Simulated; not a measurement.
# Ho2Ge2, r2SCAN: a self-consistent calculation at fixed positions

Program: an electronic-structure code (development build), plane waves with its own PAW datasets. The cell is a known structure type with other elements put in, at an estimated volume. It was generated, and needn't be a real material.

## Input

Lengths are in Å, energies in eV and positions fractional. Keys for the starting density, mixing and convergence are left out.

```yaml
crystal:
  lattice:
    - [2.7975629, 5.59512581, 2.7975629]
    - [2.7975629, 0.0, 2.7975629]
    - [-2.7975629, 0.0, 2.7975629]
  atoms:
    - { symbol: Ho, position: [0.0, 0.0, 0.0], spin: 4.0 }
    - { symbol: Ho, position: [0.5, 0.0, 0.5], spin: -4.0 }
    - { symbol: Ge, position: [0.0, 0.5, 0.5] }
    - { symbol: Ge, position: [0.5, 0.5, 0.0] }
kpoints:
  mp_grid: { grid: [3, 6, 5], shift: [0.5, 0.0, 0.5] }
magnetization:
  spin_polarized: true
scf:
  occupations: { method: fermi_dirac, width: 0.1099 }
hamiltonian:
  pseudopotentials: { kind: paw }
  xc: r2scan
basis:
  ecutwfc: 500
```

## Result

- Free energy: -31272.3088 eV per cell, -7818.0772 eV per atom (its zero depends on the PAW datasets)
- Energy extrapolated to zero smearing: -31272.2451 eV per cell
- Valence electrons: 70
- k-points at the start of the run: 46 (the crystal's symmetry wasn't imposed)
- Spin: collinear
- Total spin moment of the cell: about 0.0 μB

Electrons near each atom are the smooth valence density's integral over a sphere (radii in Å: Ho 1.40, Ge 1.40). The spheres may overlap, only waves up to 11 Å⁻¹ are summed, and the values aren't ionic charges. The spin moments are the program's own, from other spheres that don't overlap.

| Atom | Electrons | Spin moment, μB |
|---|---|---|
| Ho 1 | 18.86 | 4.02 |
| Ho 2 | 18.86 | -4.02 |
| Ge 3 | 13.13 | 0.02 |
| Ge 4 | 13.13 | -0.02 |

Long-wave Fourier components of the smooth valence density, as the integral over the cell of the density times exp(-iG·r), in electrons:

| h k l | d, Å | Re | Im |
|---|---|---|---|
| 0 1 0 | 3.230 | 7.85 | 0.00 |
| 1 0 1 | 3.230 | 7.85 | 0.00 |
| 1 0 -1 | 3.230 | 7.84 | 0.00 |
| 2 1 0 | 3.230 | 7.84 | 0.00 |
| 2 0 0 | 2.798 | 44.0 | 0.00 |
| 1 1 1 | 2.798 | 44.0 | 0.00 |
| 1 1 -1 | 2.798 | 44.0 | 0.00 |
| 1 -1 -1 | 1.978 | 32.7 | 0.00 |
| 1 -1 1 | 1.978 | 32.7 | 0.00 |
| 3 1 1 | 1.978 | 32.7 | 0.00 |
| 3 1 -1 | 1.978 | 32.7 | 0.00 |
| 0 0 2 | 1.978 | 32.7 | 0.00 |
| 2 2 0 | 1.978 | 32.6 | 0.00 |
| 2 -1 0 | 1.687 | 2.12 | 0.00 |

This state isn't known to be the ground state. An open f shell has many self-consistent states, and a run often ends in a higher one.
